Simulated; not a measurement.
# Ba2F2Zn2As2, r2SCAN: a self-consistent calculation at fixed positions

Program: an electronic-structure code (development build), plane waves with its own PAW datasets. The cell is a known structure type with other elements put in, then strained and with its atoms displaced. It was generated, and needn't be a real material.

## Input

Lengths are in Å, energies in eV and positions fractional. Keys for the starting density, mixing and convergence are left out.

```yaml
crystal:
  lattice:
    - [4.376515, 0.002727, 0.034348]
    - [0.002727, 4.246076, 0.000509]
    - [0.075679, 0.001121, 9.634704]
  atoms:
    - { symbol: Ba, position: [0.748968, 0.740182, 0.344573] }
    - { symbol: Ba, position: [0.266226, 0.312198, 0.671019] }
    - { symbol: F, position: [0.304117, 0.743816, 0.492121] }
    - { symbol: F, position: [0.748759, 0.321907, 0.517997] }
    - { symbol: Zn, position: [0.264029, 0.698611, 0.001809] }
    - { symbol: Zn, position: [0.750352, 0.235149, 0.979033] }
    - { symbol: As, position: [0.260416, 0.223557, 0.175657] }
    - { symbol: As, position: [0.762875, 0.696585, 0.831505] }
kpoints:
  mp_grid: { grid: [4, 4, 2], shift: [0.0, 0.0, 0.0] }
magnetization:
  spin_polarized: false
scf:
  occupations: { method: fermi_dirac, width: 0.0297 }
  lower_state_search: "off"
hamiltonian:
  pseudopotentials: { kind: paw }
  xc: r2scan
basis:
  ecutwfc: 500
```

## Result

- Free energy: -29938.8984 eV per cell, -3742.3623 eV per atom (its zero depends on the PAW datasets)
- Energy extrapolated to zero smearing: -29938.8984 eV per cell
- Valence electrons: 88
- k-points at the start of the run: 20
- Spin: not polarised

Electrons near each atom are the smooth valence density's integral over a sphere (radii in Å: Ba 1.40, F 0.96, Zn 1.40, As 1.40). The spheres may overlap, only waves up to 11 Å⁻¹ are summed, and the values aren't ionic charges.

| Atom | Electrons |
|---|---|
| Ba 1 | 7.38 |
| Ba 2 | 7.40 |
| F 3 | 6.75 |
| F 4 | 6.74 |
| Zn 5 | 11.08 |
| Zn 6 | 11.12 |
| As 7 | 14.01 |
| As 8 | 14.18 |

Long-wave Fourier components of the smooth valence density, as its integral over the cell times exp(-iG·r), in electrons:

| h k l | d, Å | Re | Im |
|---|---|---|---|
| 0 0 1 | 9.634 | 13.6 | 1.91 |
| 0 0 2 | 4.817 | 12.9 | 2.77 |
| 1 0 0 | 4.376 | -3.46 | 0.44 |
| 0 1 0 | 4.246 | -9.70 | 0.06 |
| 1 0 1 | 4.008 | -12.8 | 0.82 |
| 1 0 -1 | 3.961 | 16.1 | -1.58 |
| 0 1 1 | 3.886 | -8.62 | -8.11 |
| 0 1 -1 | 3.885 | 10.3 | 5.31 |
| 1 0 2 | 3.265 | -27.8 | 2.84 |
| 1 0 -2 | 3.214 | 22.4 | -0.09 |
| 0 0 3 | 3.211 | -7.73 | 4.41 |
| 0 1 2 | 3.186 | -25.6 | -0.50 |
| 0 1 -2 | 3.185 | 19.6 | 4.61 |
| 1 1 0 | 3.049 | 0.45 | -3.50 |

This state isn't known to be the ground state.
